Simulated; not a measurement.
# PbO6Li8, a composed functional: a self-consistent calculation at fixed positions

Program: an electronic-structure code (development build), plane waves with its own PAW datasets. The cell is strained, with displaced atoms. It was generated, and needn't be a real material.

## Input

Lengths are in Å, energies in eV and positions fractional. Keys for the starting density, mixing and convergence are left out.

```yaml
crystal:
  lattice:
    - [5.515046, -0.002239, -0.013488]
    - [-2.759462, 4.776003, 0.004067]
    - [-0.011386, -3.186158, 5.177098]
  atoms:
    - { symbol: Pb, position: [0.993812, 0.996239, 0.994389] }
    - { symbol: O, position: [0.374116, 0.1733, 0.237806] }
    - { symbol: O, position: [0.078414, 0.511306, 0.278993] }
    - { symbol: O, position: [0.753572, 0.870483, 0.257136] }
    - { symbol: O, position: [0.588596, 0.833914, 0.744861] }
    - { symbol: O, position: [0.947357, 0.580913, 0.810528] }
    - { symbol: O, position: [0.245402, 0.155653, 0.757362] }
    - { symbol: Li, position: [0.355239, 0.690725, 0.072152] }
    - { symbol: Li, position: [0.614352, 0.279736, 0.924676] }
    - { symbol: Li, position: [0.535609, 0.624619, 0.384969] }
    - { symbol: Li, position: [0.747834, 0.259502, 0.352861] }
    - { symbol: Li, position: [0.116829, 0.844658, 0.356408] }
    - { symbol: Li, position: [0.508344, 0.381384, 0.626721] }
    - { symbol: Li, position: [0.269906, 0.755857, 0.657825] }
    - { symbol: Li, position: [0.932409, 0.149419, 0.62477] }
kpoints:
  mp_grid: { grid: [4, 5, 4], shift: [0.0, 0.5, 0.5] }
magnetization:
  spin_polarized: false
scf:
  occupations: { method: fermi_dirac, width: 0.0201 }
  lower_state_search: "off"
hamiltonian:
  pseudopotentials: { kind: paw }
  xc: { exchange: r2scan, correlation: pbe }
basis:
  ecutwfc: 500
```

## Result

- Free energy: -16982.2726 eV per cell, -1132.1515 eV per atom (its zero depends on the PAW datasets)
- Energy extrapolated to zero smearing: -16982.2726 eV per cell
- Valence electrons: 74
- k-points at the start of the run: 40
- Spin: not polarised

Electrons near each atom are the smooth valence density's integral over a sphere (radii in Å: Pb 1.40, O 0.95, Li 1.40). The spheres may overlap, only waves up to 11 Å⁻¹ are summed, and the values aren't ionic charges.

| Atom | Electrons |
|---|---|
| Pb 1 | 12.47 |
| O 2 | 5.79 |
| O 3 | 5.76 |
| O 4 | 5.76 |
| O 5 | 5.77 |
| O 6 | 5.82 |
| O 7 | 5.78 |
| Li 8 | 3.11 |
| Li 9 | 3.27 |
| Li 10 | 4.23 |
| Li 11 | 3.81 |
| Li 12 | 4.59 |
| Li 13 | 3.74 |
| Li 14 | 4.67 |
| Li 15 | 3.69 |

Long-wave Fourier components of the smooth valence density, as its integral over the cell times exp(-iG·r), in electrons:

| h k l | d, Å | Re | Im |
|---|---|---|---|
| 0 0 1 | 5.175 | 6.97 | 0.06 |
| 1 -1 0 | 4.571 | 8.84 | -1.04 |
| 0 1 -1 | 4.565 | 8.98 | -0.79 |
| 1 0 0 | 4.557 | 7.77 | -1.71 |
| 1 0 -1 | 4.075 | 7.95 | 0.87 |
| 0 1 0 | 4.065 | 9.39 | 2.59 |
| 1 -1 1 | 4.062 | 9.01 | -1.30 |
| 1 -1 -1 | 3.018 | 3.69 | -3.28 |
| 0 1 -2 | 3.014 | 4.66 | 2.16 |
| 1 0 1 | 3.005 | 7.12 | -0.65 |
| 1 -2 1 | 2.758 | -5.19 | -1.99 |
| 2 -1 0 | 2.757 | -9.65 | -0.62 |
| 1 1 -1 | 2.756 | -6.59 | 1.83 |
| 1 0 -2 | 2.609 | 8.83 | -2.64 |

This state isn't known to be the ground state.
